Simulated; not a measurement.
# RhF6O2Br, r2SCAN: a self-consistent calculation at fixed positions

Program: an electronic-structure code (development build), plane waves with its own PAW datasets. The cell is a crystal's, with a point defect. It was generated, and needn't be a real material.

## Input

Lengths are in Å, energies in eV and positions fractional. Keys for the starting density, mixing and convergence are left out.

```yaml
crystal:
  lattice:
    - [5.332979, -0.000305, 0.079382]
    - [1.138182, 5.500034, 0.046239]
    - [0.111055, 1.152466, 5.469672]
  atoms:
    - { symbol: Rh, position: [0.036452, 0.984954, 0.015164] }
    - { symbol: F, position: [0.084488, 0.242418, 0.706253] }
    - { symbol: F, position: [0.911886, 0.763446, 0.294687] }
    - { symbol: O, position: [0.55284, 0.566914, 0.558811] }
    - { symbol: O, position: [0.429603, 0.447943, 0.434833] }
    - { symbol: F, position: [0.215061, 0.664578, 0.897771] }
    - { symbol: F, position: [0.78529, 0.30088, 0.109075] }
    - { symbol: F, position: [0.274028, 0.070452, 0.196384] }
    - { symbol: F, position: [0.734663, 0.9545, 0.812525] }
    - { symbol: Br, position: [0.423746, 0.27035, 0.851425] }
kpoints:
  mp_grid: { grid: [4, 4, 4], shift: [0.0, 0.5, 0.5] }
magnetization:
  spin_polarized: false
scf:
  occupations: { method: gaussian, width: 0.0532 }
  lower_state_search: "off"
hamiltonian:
  pseudopotentials: { kind: paw }
  xc: r2scan
basis:
  ecutwfc: 500
```

## Result

- Free energy: -15185.3745 eV per cell, -1518.5374 eV per atom (its zero depends on the PAW datasets)
- Energy extrapolated to zero smearing: -15185.3558 eV per cell
- Valence electrons: 78
- k-points at the start of the run: 32
- Spin: not polarised

Electrons near each atom are the smooth valence density's integral over a sphere (radii in Å: Rh 1.40, F 0.96, O 0.95, Br 1.40). The spheres may overlap, only waves up to 11 Å⁻¹ are summed, and the values aren't ionic charges.

| Atom | Electrons |
|---|---|
| Rh 1 | 16.39 |
| F 2 | 6.63 |
| F 3 | 6.62 |
| O 4 | 5.57 |
| O 5 | 5.60 |
| F 6 | 6.62 |
| F 7 | 6.57 |
| F 8 | 6.70 |
| F 9 | 6.61 |
| Br 10 | 5.76 |

Long-wave Fourier components of the smooth valence density, as its integral over the cell times exp(-iG·r), in electrons:

| h k l | d, Å | Re | Im |
|---|---|---|---|
| 0 0 1 | 5.461 | 18.5 | 1.99 |
| 0 1 0 | 5.376 | 11.1 | -4.49 |
| 1 0 0 | 5.223 | 12.0 | -5.66 |
| 0 1 1 | 4.314 | 23.7 | -4.23 |
| 1 1 0 | 4.188 | 16.8 | 3.93 |
| 1 0 -1 | 3.792 | 14.9 | 0.16 |
| 1 0 1 | 3.757 | 18.4 | -6.53 |
| 1 1 1 | 3.609 | 7.56 | -0.19 |
| 0 1 -1 | 3.481 | 16.6 | 0.14 |
| 1 -1 0 | 3.420 | 19.7 | -3.82 |
| 1 -1 -1 | 3.101 | 12.3 | -3.85 |
| 1 1 -1 | 3.096 | 14.3 | 2.62 |
| 1 -1 1 | 2.731 | -23.3 | -4.11 |
| 0 0 2 | 2.731 | 0.51 | 0.83 |

This state isn't known to be the ground state.
